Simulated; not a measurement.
# LuSn2C4Br, B3LYP: a self-consistent calculation at fixed positions

Program: an electronic-structure code (development build), plane waves with its own PAW datasets. The cell is a known structure type with other elements put in, at an estimated volume. It was generated, and needn't be a real material.

## Input

Lengths are in Å, energies in eV and positions fractional. Keys for the starting density, mixing and convergence are left out.

```yaml
crystal:
  lattice:
    - [3.720944, 0.0, 0.0]
    - [0.0, 3.720944, 0.0]
    - [0.0, 0.0, 8.835401]
  atoms:
    - { symbol: Lu, position: [0.0, 0.0, 0.0] }
    - { symbol: Sn, position: [0.5, 0.5, 0.7293] }
    - { symbol: Sn, position: [0.5, 0.5, 0.2707] }
    - { symbol: C, position: [0.5, 0.0, 0.854] }
    - { symbol: C, position: [0.0, 0.5, 0.854] }
    - { symbol: C, position: [0.5, 0.0, 0.146] }
    - { symbol: C, position: [0.0, 0.5, 0.146] }
    - { symbol: Br, position: [0.0, 0.0, 0.5] }
kpoints:
  mp_grid: { grid: [3, 3, 1], shift: [0, 0, 0] }
magnetization:
  spin_polarized: false
scf:
  occupations: { method: fermi_dirac, width: 0.035 }
hamiltonian:
  pseudopotentials: { kind: paw }
  xc: b3lyp
basis:
  ecutwfc: 420
```

## Result

The hybrid ran on the mesh above. Its free energy and density were then corrected to a 5×5×2 mesh, by adding the change that a BLYP run showed between the two meshes.

- Free energy: -30609.2003 eV per cell, -3826.1500 eV per atom (its zero depends on the PAW datasets)
- Valence electrons: 76
- k-points at the start of the run: 3
- Spin: not polarised

Electrons near each atom are the smooth valence density's integral over a sphere (radii in Å: Lu 1.40, Sn 1.40, C 1.06, Br 1.40). The spheres may overlap, only waves up to 11 Å⁻¹ are summed, and the values aren't ionic charges.

| Atom | Electrons |
|---|---|
| Lu 1 | 23.64 |
| Sn 2 | 12.51 |
| Sn 3 | 12.51 |
| C 4 | 3.70 |
| C 5 | 3.70 |
| C 6 | 3.70 |
| C 7 | 3.70 |
| Br 8 | 6.07 |

Long-wave Fourier components of the smooth valence density, as its integral over the cell times exp(-iG·r), in electrons:

| h k l | d, Å | Re | Im |
|---|---|---|---|
| 0 0 1 | 8.835 | 23.2 | 0.00 |
| 0 0 2 | 4.418 | 1.72 | 0.00 |
| 0 1 0 | 3.721 | 4.32 | 0.00 |
| 1 0 0 | 3.721 | 4.32 | 0.00 |
| 0 1 1 | 3.429 | 17.3 | 0.00 |
| 0 1 -1 | 3.429 | 17.3 | 0.00 |
| 1 0 1 | 3.429 | 17.3 | 0.00 |
| 1 0 -1 | 3.429 | 17.3 | 0.00 |
| 0 0 3 | 2.945 | 11.8 | 0.00 |
| 0 1 2 | 2.846 | 34.3 | 0.00 |
| 0 1 -2 | 2.846 | 34.3 | 0.00 |
| 1 0 2 | 2.846 | 34.3 | 0.00 |
| 1 0 -2 | 2.846 | 34.3 | 0.00 |
| 1 1 0 | 2.631 | 24.2 | 0.00 |

This state isn't known to be the ground state.
